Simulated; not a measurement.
# Ag2Se6Ta2, PBE: a self-consistent calculation at fixed positions

Program: an electronic-structure code (development build), plane waves with its own PAW datasets. The cell is a known structure type with other elements put in, then strained and with its atoms displaced. It was generated, and needn't be a real material.

## Input

Lengths are in Å, energies in eV and positions fractional. Keys for the starting density, mixing and convergence are left out.

```yaml
crystal:
  lattice:
    - [3.55316, 0.04574, -0.013427]
    - [1.681313, -7.111054, -0.077197]
    - [0.030823, -0.077684, -8.16899]
  atoms:
    - { symbol: Ag, position: [0.015895, 0.022609, 0.766206] }
    - { symbol: Ag, position: [0.0507, 0.030858, 0.222726] }
    - { symbol: Se, position: [0.915082, 0.209664, 0.029192] }
    - { symbol: Se, position: [0.10752, 0.739577, 0.538465] }
    - { symbol: Se, position: [0.672742, 0.641966, 0.876161] }
    - { symbol: Se, position: [0.304963, 0.383823, 0.356168] }
    - { symbol: Ta, position: [0.216703, 0.499835, 0.003983] }
    - { symbol: Ta, position: [0.734918, 0.528547, 0.522052] }
    - { symbol: Se, position: [0.645889, 0.655037, 0.16226] }
    - { symbol: Se, position: [0.338547, 0.346816, 0.68567] }
kpoints:
  mp_grid: { grid: [5, 3, 3], shift: [0.5, 0.5, 0.5] }
magnetization:
  spin_polarized: false
scf:
  occupations: { method: fermi_dirac }
  lower_state_search: "off"
hamiltonian:
  pseudopotentials: { kind: paw }
  xc: pbe
basis:
  ecutwfc: 420
```

## Result

- Free energy: -67857.6282 eV per cell, -6785.7628 eV per atom (its zero depends on the PAW datasets)
- Energy extrapolated to zero smearing: -67857.5855 eV per cell
- Valence electrons: 160
- k-points at the start of the run: 23
- Spin: not polarised

Electrons near each atom are the smooth valence density's integral over a sphere (radii in Å: Ag 1.40, Se 1.40, Ta 1.40). The spheres may overlap, only waves up to 11 Å⁻¹ are summed, and the values aren't ionic charges.

| Atom | Electrons |
|---|---|
| Ag 1 | 17.95 |
| Ag 2 | 18.38 |
| Se 3 | 15.76 |
| Se 4 | 15.49 |
| Se 5 | 15.71 |
| Se 6 | 15.30 |
| Ta 7 | 11.73 |
| Ta 8 | 11.75 |
| Se 9 | 15.39 |
| Se 10 | 15.25 |

Long-wave Fourier components of the smooth valence density, as its integral over the cell times exp(-iG·r), in electrons:

| h k l | d, Å | Re | Im |
|---|---|---|---|
| 0 0 1 | 8.168 | 8.49 | 2.12 |
| 0 1 0 | 7.131 | -22.2 | -1.73 |
| 0 1 1 | 5.425 | 6.32 | -5.73 |
| 0 1 -1 | 5.321 | 9.20 | -5.16 |
| 0 0 2 | 4.084 | -5.88 | -10.8 |
| 0 1 2 | 3.574 | -28.5 | 4.66 |
| 0 2 0 | 3.566 | 9.44 | -19.2 |
| 0 1 -2 | 3.514 | -31.1 | 15.2 |
| 1 0 0 | 3.468 | 24.3 | -8.27 |
| 1 1 0 | 3.426 | 20.7 | -9.06 |
| 0 2 1 | 3.291 | -1.71 | -29.9 |
| 0 2 -1 | 3.245 | 5.72 | -25.2 |
| 1 0 1 | 3.196 | 3.95 | 20.7 |
| 1 0 -1 | 3.189 | 3.98 | 19.4 |

This state isn't known to be the ground state.
